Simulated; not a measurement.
# O10La3Mn2, r2SCAN: a self-consistent calculation at fixed positions

Program: an electronic-structure code (development build), plane waves with its own PAW datasets. The cell is a known structure type with other elements put in, then strained and with its atoms displaced. It was generated, and needn't be a real material.

## Input

Lengths are in Å, energies in eV and positions fractional. Keys for the starting density, mixing and convergence are left out.

```yaml
crystal:
  lattice:
    - [3.934233, 3.917159, -0.000282]
    - [3.938144, -3.921087, -0.008664]
    - [3.052563, -0.008366, -6.394147]
  atoms:
    - { symbol: O, position: [0.649502, 0.662281, 0.535968] }
    - { symbol: O, position: [0.314017, 0.342149, 0.465947] }
    - { symbol: O, position: [0.912873, 0.906111, 0.697995] }
    - { symbol: O, position: [0.110842, 0.092853, 0.286108] }
    - { symbol: La, position: [0.255309, 0.707537, 0.51414] }
    - { symbol: La, position: [0.770804, 0.274234, 0.503968] }
    - { symbol: O, position: [0.38796, 0.829806, 0.8006] }
    - { symbol: O, position: [0.137413, 0.584246, 0.219219] }
    - { symbol: O, position: [0.60705, 0.146987, 0.202224] }
    - { symbol: O, position: [0.853663, 0.35519, 0.787653] }
    - { symbol: La, position: [0.000804, 0.974424, 0.00435] }
    - { symbol: Mn, position: [0.659594, 0.616264, 0.831639] }
    - { symbol: Mn, position: [0.3925, 0.364306, 0.152437] }
    - { symbol: O, position: [0.667666, 0.642122, 0.088465] }
    - { symbol: O, position: [0.381163, 0.358729, 0.901428] }
kpoints:
  mp_grid: { grid: [4, 4, 3], shift: [0.5, 0.0, 0.0] }
magnetization:
  spin_polarized: false
scf:
  occupations: { method: fermi_dirac }
  lower_state_search: "off"
hamiltonian:
  pseudopotentials: { kind: paw }
  xc: r2scan
basis:
  ecutwfc: 500
```

## Result

- Free energy: -32297.0678 eV per cell, -2153.1379 eV per atom (its zero depends on the PAW datasets)
- Energy extrapolated to zero smearing: -32296.9413 eV per cell
- Valence electrons: 123
- k-points at the start of the run: 24
- Spin: not polarised

Electrons near each atom are the smooth valence density's integral over a sphere (radii in Å: O 0.95, La 1.40, Mn 1.40). The spheres may overlap, only waves up to 11 Å⁻¹ are summed, and the values aren't ionic charges.

| Atom | Electrons |
|---|---|
| O 1 | 5.69 |
| O 2 | 5.65 |
| O 3 | 5.69 |
| O 4 | 5.65 |
| La 5 | 8.33 |
| La 6 | 8.22 |
| O 7 | 5.58 |
| O 8 | 5.63 |
| O 9 | 5.64 |
| O 10 | 5.68 |
| La 11 | 8.11 |
| Mn 12 | 15.77 |
| Mn 13 | 16.08 |
| O 14 | 5.63 |
| O 15 | 5.63 |

Long-wave Fourier components of the smooth valence density, as its integral over the cell times exp(-iG·r), in electrons:

| h k l | d, Å | Re | Im |
|---|---|---|---|
| 0 0 1 | 6.391 | 6.90 | 1.57 |
| 1 0 0 | 5.262 | -13.5 | 2.44 |
| 0 1 0 | 5.262 | -19.6 | -1.00 |
| 0 1 1 | 4.910 | -22.2 | -1.84 |
| 1 0 1 | 4.900 | -26.9 | 3.22 |
| 1 -1 0 | 3.919 | 27.8 | -3.36 |
| 1 1 1 | 3.900 | 22.3 | 5.18 |
| 1 1 0 | 3.550 | 12.1 | 0.40 |
| 1 0 -1 | 3.546 | 11.5 | 1.30 |
| 0 1 -1 | 3.542 | 14.9 | 0.50 |
| 1 -1 -1 | 3.344 | 16.8 | -6.20 |
| 1 -1 1 | 3.338 | 15.5 | -6.45 |
| 0 1 2 | 3.231 | -4.55 | 0.16 |
| 1 0 2 | 3.225 | -2.89 | -0.18 |

This state isn't known to be the ground state.
